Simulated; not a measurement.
# HgSr, r2SCAN: a self-consistent calculation at fixed positions

Program: an electronic-structure code (development build), plane waves with its own PAW datasets. The cell matches entry 1523313 of the Crystallography Open Database, at 0.985 times its volume per atom.

## Input

Lengths are in Å, energies in eV and positions fractional. Keys for the starting density, mixing and convergence are left out.

```yaml
crystal:
  lattice:
    - [3.93439803, 0.0, 0.0]
    - [0.0, 3.93439803, 0.0]
    - [0.0, 0.0, 3.93439803]
  atoms:
    - { symbol: Hg, position: [0.0, 0.0, 0.0] }
    - { symbol: Sr, position: [0.5, 0.5, 0.5] }
kpoints:
  mp_grid: { grid: [5, 5, 5], shift: [0.5, 0.5, 0.5] }
magnetization:
  spin_polarized: false
scf:
  occupations: { method: fermi_dirac, width: 0.011 }
  lower_state_search: "off"
hamiltonian:
  pseudopotentials: { kind: paw }
  xc: r2scan
basis:
  ecutwfc: 500
```

## Result

- Free energy: -17384.0469 eV per cell, -8692.0235 eV per atom (its zero depends on the PAW datasets)
- Energy extrapolated to zero smearing: -17384.0464 eV per cell
- Valence electrons: 30
- k-points at the start of the run: 10
- Spin: not polarised

Electrons near each atom are the smooth valence density's integral over a sphere (radii in Å: Hg 1.40, Sr 1.40). The spheres may overlap, only waves up to 11 Å⁻¹ are summed, and the values aren't ionic charges.

| Atom | Electrons |
|---|---|
| Hg 1 | 18.62 |
| Sr 2 | 8.02 |

Long-wave Fourier components of the smooth valence density, as its integral over the cell times exp(-iG·r), in electrons:

| h k l | d, Å | Re | Im |
|---|---|---|---|
| 0 0 1 | 3.934 | 9.08 | 0.00 |
| 0 1 0 | 3.934 | 9.08 | 0.00 |
| 1 0 0 | 3.934 | 9.08 | 0.00 |
| 0 1 1 | 2.782 | 15.8 | 0.00 |
| 0 1 -1 | 2.782 | 15.8 | 0.00 |
| 1 0 1 | 2.782 | 15.8 | 0.00 |
| 1 0 -1 | 2.782 | 15.8 | 0.00 |
| 1 1 0 | 2.782 | 15.8 | 0.00 |
| 1 -1 0 | 2.782 | 15.8 | 0.00 |
| 1 1 1 | 2.272 | 6.13 | 0.00 |
| 1 1 -1 | 2.272 | 6.13 | 0.00 |
| 1 -1 1 | 2.272 | 6.13 | 0.00 |
| 1 -1 -1 | 2.272 | 6.13 | 0.00 |
| 0 0 2 | 1.967 | 9.76 | 0.00 |

This state isn't known to be the ground state.
